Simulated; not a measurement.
# Zr2Cl2, Hartree-Fock: a self-consistent calculation at fixed positions

Program: an electronic-structure code (development build), plane waves with its own PAW datasets. The cell is a known structure type with other elements put in, at an estimated volume. It was generated, and needn't be a real material.

## Input

Lengths are in Å, energies in eV and positions fractional. Keys for the starting density, mixing and convergence are left out.

```yaml
crystal:
  lattice:
    - [3.407275, 0.0, 0.0]
    - [-1.703637, 2.950793, 0.0]
    - [-1.703637, 0.983598, 9.101045]
  atoms:
    - { symbol: Zr, position: [0.2092, 0.7908, 0.6276] }
    - { symbol: Zr, position: [0.7908, 0.2092, 0.3724] }
    - { symbol: Cl, position: [0.3917, 0.6083, 0.1751] }
    - { symbol: Cl, position: [0.6083, 0.3917, 0.8249] }
kpoints:
  mp_grid: { grid: [4, 4, 1], shift: [0, 0, 0] }
magnetization:
  spin_polarized: false
scf:
  occupations: { method: fermi_dirac, width: 0.0109 }
hamiltonian:
  pseudopotentials: { kind: paw }
  xc: hf
basis:
  ecutwfc: 420
```

## Result

The hybrid ran on the mesh above. Its free energy and density were then corrected to a 6×6×2 mesh, by adding the change that a PBE run showed between the two meshes.

- Free energy: -10409.3511 eV per cell, -2602.3378 eV per atom (its zero depends on the PAW datasets)
- Valence electrons: 38
- k-points at the start of the run: 7
- Spin: not polarised

Electrons near each atom are the smooth valence density's integral over a sphere (radii in Å: Zr 1.40, Cl 1.28). The spheres may overlap, only waves up to 11 Å⁻¹ are summed, and the values aren't ionic charges.

| Atom | Electrons |
|---|---|
| Zr 1 | 9.76 |
| Zr 2 | 9.76 |
| Cl 3 | 6.36 |
| Cl 4 | 6.36 |

Long-wave Fourier components of the smooth valence density, as its integral over the cell times exp(-iG·r), in electrons:

| h k l | d, Å | Re | Im |
|---|---|---|---|
| 0 0 1 | 9.101 | -9.32 | 0.00 |
| 0 0 2 | 4.551 | -6.20 | 0.00 |
| 0 0 3 | 3.034 | 1.43 | 0.00 |
| 0 1 0 | 2.934 | -2.37 | 0.00 |
| 1 -1 -1 | 2.934 | -2.38 | 0.00 |
| 1 0 0 | 2.934 | -2.37 | 0.00 |
| 0 1 1 | 2.884 | -8.06 | 0.00 |
| 1 0 -1 | 2.884 | -8.06 | 0.00 |
| 1 -1 0 | 2.884 | -8.04 | 0.00 |
| 0 1 -1 | 2.708 | -0.40 | 0.00 |
| 1 -1 -2 | 2.708 | -0.40 | 0.00 |
| 1 0 1 | 2.708 | -0.40 | 0.00 |
| 0 1 2 | 2.596 | 14.3 | 0.00 |
| 1 0 -2 | 2.596 | 14.3 | 0.00 |

This state isn't known to be the ground state.
